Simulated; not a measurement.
# Br4C4H2Li2, r2SCAN: a self-consistent calculation at fixed positions

Program: an electronic-structure code (development build), plane waves with its own PAW datasets. The cell is a known structure type with other elements put in, at an estimated volume. It was generated, and needn't be a real material.

## Input

Lengths are in Å, energies in eV and positions fractional. Keys for the starting density, mixing and convergence are left out.

```yaml
crystal:
  lattice:
    - [4.206262, 0.0, 0.0]
    - [1.218899, 6.088953, 0.0]
    - [0.555209, 2.085005, 9.163611]
  atoms:
    - { symbol: Br, position: [0.89721, 0.81525, 0.71909] }
    - { symbol: Br, position: [0.10279, 0.18475, 0.28091] }
    - { symbol: Br, position: [0.59625, 0.27147, 0.64509] }
    - { symbol: Br, position: [0.40375, 0.72853, 0.35491] }
    - { symbol: C, position: [0.7996, 0.06094, 0.75257] }
    - { symbol: C, position: [0.2004, 0.93906, 0.24743] }
    - { symbol: C, position: [0.9194, 0.10644, 0.93227] }
    - { symbol: C, position: [0.0806, 0.89356, 0.06773] }
    - { symbol: H, position: [0.860289, 0.321404, 0.94742] }
    - { symbol: H, position: [0.139711, 0.678596, 0.05258] }
    - { symbol: Li, position: [0.4499, 0.6788, 0.6228] }
    - { symbol: Li, position: [0.5501, 0.3212, 0.3772] }
kpoints:
  mp_grid: { grid: [5, 3, 2], shift: [0.0, 0.0, 0.0] }
magnetization:
  spin_polarized: false
scf:
  occupations: { method: fermi_dirac, width: 0.0145 }
  lower_state_search: "off"
hamiltonian:
  pseudopotentials: { kind: paw }
  xc: r2scan
basis:
  ecutwfc: 500
```

## Result

- Free energy: -12605.1301 eV per cell, -1050.4275 eV per atom (its zero depends on the PAW datasets)
- Energy extrapolated to zero smearing: -12605.1301 eV per cell
- Valence electrons: 52
- k-points at the start of the run: 16
- Spin: not polarised

Electrons near each atom are the smooth valence density's integral over a sphere (radii in Å: Br 1.40, C 1.06, H 0.66, Li 1.40). The spheres may overlap, only waves up to 11 Å⁻¹ are summed, and the values aren't ionic charges.

| Atom | Electrons |
|---|---|
| Br 1 | 6.83 |
| Br 2 | 6.83 |
| Br 3 | 6.86 |
| Br 4 | 6.86 |
| C 5 | 4.65 |
| C 6 | 4.65 |
| C 7 | 3.51 |
| C 8 | 3.51 |
| H 9 | 0.62 |
| H 10 | 0.62 |
| Li 11 | 2.83 |
| Li 12 | 2.83 |

Long-wave Fourier components of the smooth valence density, as its integral over the cell times exp(-iG·r), in electrons:

| h k l | d, Å | Re | Im |
|---|---|---|---|
| 0 0 1 | 9.164 | -5.20 | 0.00 |
| 0 1 0 | 5.937 | 12.1 | 0.00 |
| 0 1 1 | 5.580 | 6.63 | 0.00 |
| 0 0 2 | 4.582 | -11.8 | 0.00 |
| 0 1 -1 | 4.544 | 4.92 | 0.00 |
| 1 0 0 | 4.124 | 3.66 | 0.00 |
| 0 1 2 | 4.093 | -3.63 | 0.00 |
| 1 0 1 | 3.782 | -3.35 | 0.00 |
| 1 0 -1 | 3.740 | 24.3 | 0.00 |
| 1 1 0 | 3.732 | 15.6 | 0.00 |
| 1 1 1 | 3.657 | -12.4 | 0.00 |
| 0 1 -2 | 3.291 | -7.40 | 0.00 |
| 1 1 -1 | 3.285 | 11.6 | 0.00 |
| 1 1 2 | 3.138 | 5.85 | 0.00 |

This state isn't known to be the ground state.
